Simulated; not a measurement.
# HfSi3, a composed functional: a self-consistent calculation at fixed positions

Program: an electronic-structure code (development build), plane waves with its own PAW datasets. The cell is a known structure type with other elements put in, then strained and with its atoms displaced. It was generated, and needn't be a real material.

## Input

Lengths are in Å, energies in eV and positions fractional. Keys for the starting density, mixing and convergence are left out.

```yaml
crystal:
  lattice:
    - [0.013573, 3.799544, -0.024227]
    - [3.751021, 0.013573, 0.003224]
    - [1.878545, 1.934749, -4.433267]
  atoms:
    - { symbol: Hf, position: [0.052384, 0.957762, 0.985103] }
    - { symbol: Si, position: [0.414611, 0.49646, 0.067057] }
    - { symbol: Si, position: [0.740292, 0.331215, 0.460206] }
    - { symbol: Si, position: [0.248961, 0.75611, 0.515213] }
kpoints:
  mp_grid: { grid: [5, 5, 4], shift: [0.5, 0.5, 0.5] }
magnetization:
  spin_polarized: false
scf:
  occupations: { method: fermi_dirac }
  lower_state_search: "off"
hamiltonian:
  pseudopotentials: { kind: paw }
  xc: { exchange: { rpw86: 0.26, rpbe: 0.74 }, correlation: vwn5 }
basis:
  ecutwfc: 420
```

## Result

- Free energy: -17797.7950 eV per cell, -4449.4487 eV per atom (its zero depends on the PAW datasets)
- Energy extrapolated to zero smearing: -17797.7690 eV per cell
- Valence electrons: 38
- k-points at the start of the run: 50
- Spin: not polarised

Electrons near each atom are the smooth valence density's integral over a sphere (radii in Å: Hf 1.40, Si 1.40). The spheres may overlap, only waves up to 11 Å⁻¹ are summed, and the values aren't ionic charges.

| Atom | Electrons |
|---|---|
| Hf 1 | 24.43 |
| Si 2 | 3.88 |
| Si 3 | 3.59 |
| Si 4 | 3.49 |

Long-wave Fourier components of the smooth valence density, as its integral over the cell times exp(-iG·r), in electrons:

| h k l | d, Å | Re | Im |
|---|---|---|---|
| 0 0 1 | 4.423 | 18.8 | 0.72 |
| 1 0 1 | 3.507 | 17.7 | -4.70 |
| 1 0 0 | 3.475 | 16.6 | -7.06 |
| 0 1 0 | 3.455 | 16.0 | 5.25 |
| 0 1 1 | 3.451 | 16.5 | 7.35 |
| 1 1 1 | 2.679 | 15.3 | 0.87 |
| 1 -1 0 | 2.660 | 12.4 | -9.06 |
| 1 0 2 | 2.344 | 13.4 | -2.03 |
| 0 1 -1 | 2.320 | 13.9 | 2.15 |
| 0 1 2 | 2.316 | 12.6 | 6.47 |
| 1 0 -1 | 2.315 | 12.6 | -6.16 |
| 1 1 2 | 2.299 | 15.0 | 1.59 |
| 1 -1 1 | 2.290 | 13.0 | -6.42 |
| 1 1 0 | 2.284 | 14.8 | -0.86 |

This state isn't known to be the ground state.
